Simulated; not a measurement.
# Br6Rb2Pd, PBE: a self-consistent calculation at fixed positions

Program: an electronic-structure code (development build), plane waves with its own PAW datasets. The cell is a known structure type with other elements put in, then strained and with its atoms displaced. It was generated, and needn't be a real material.

## Input

Lengths are in Å, energies in eV and positions fractional. Keys for the starting density, mixing and convergence are left out.

```yaml
crystal:
  lattice:
    - [-3.750199, 3.979726, 4.205518]
    - [3.997296, -3.968133, 4.425023]
    - [3.851909, 4.069843, -4.194713]
  atoms:
    - { symbol: Br, position: [0.206381, 0.197125, 0.400324] }
    - { symbol: Br, position: [0.211484, 0.797055, 0.002424] }
    - { symbol: Br, position: [0.800629, 0.803657, 0.599631] }
    - { symbol: Br, position: [0.800633, 0.209126, 0.001699] }
    - { symbol: Rb, position: [0.24318, 0.73727, 0.497897] }
    - { symbol: Rb, position: [0.750045, 0.243666, 0.503498] }
    - { symbol: Br, position: [0.353223, 0.353883, 0.002495] }
    - { symbol: Br, position: [0.658525, 0.649234, 0.991249] }
    - { symbol: Pd, position: [0.009663, 0.019087, 0.019671] }
kpoints:
  mp_grid: { grid: [3, 3, 3], shift: [0.0, 0.5, 0.0] }
magnetization:
  spin_polarized: true
scf:
  occupations: { method: fermi_dirac, width: 0.047 }
hamiltonian:
  pseudopotentials: { kind: paw }
  xc: pbe
basis:
  ecutwfc: 420
```

## Result

- Free energy: -30213.7162 eV per cell, -3357.0796 eV per atom (its zero depends on the PAW datasets)
- Energy extrapolated to zero smearing: -30213.7161 eV per cell
- Valence electrons: 78
- k-points at the start of the run: 14
- Spin: collinear, with every site's spin moment under 0.01 μB

Electrons near each atom are the smooth valence density's integral over a sphere (radii in Å: Br 1.40, Rb 1.40, Pd 1.40). The spheres may overlap, only waves up to 11 Å⁻¹ are summed, and the values aren't ionic charges.

| Atom | Electrons |
|---|---|
| Br 1 | 6.37 |
| Br 2 | 6.18 |
| Br 3 | 6.17 |
| Br 4 | 6.30 |
| Rb 5 | 7.45 |
| Rb 6 | 7.45 |
| Br 7 | 5.91 |
| Br 8 | 5.91 |
| Pd 9 | 17.83 |

Long-wave Fourier components of the smooth valence density, as its integral over the cell times exp(-iG·r), in electrons:

| h k l | d, Å | Re | Im |
|---|---|---|---|
| 0 1 0 | 5.973 | 15.5 | -1.88 |
| 1 0 0 | 5.887 | 16.1 | -0.90 |
| 0 1 -1 | 5.878 | 15.8 | 0.21 |
| 0 0 1 | 5.688 | 14.7 | -1.80 |
| 1 0 -1 | 5.639 | 16.2 | 1.12 |
| 1 -1 0 | 5.545 | 14.2 | 1.12 |
| 1 1 -1 | 4.310 | 17.6 | -2.26 |
| 1 -1 1 | 4.024 | 18.8 | -1.06 |
| 1 -1 -1 | 3.919 | 18.7 | 1.87 |
| 1 1 0 | 3.509 | 21.6 | -1.69 |
| 0 2 -1 | 3.470 | 21.2 | -0.06 |
| 1 0 1 | 3.369 | 4.21 | -2.22 |
| 1 1 -2 | 3.366 | 20.6 | 1.87 |
| 0 1 1 | 3.353 | 4.46 | -3.10 |

This state isn't known to be the ground state.
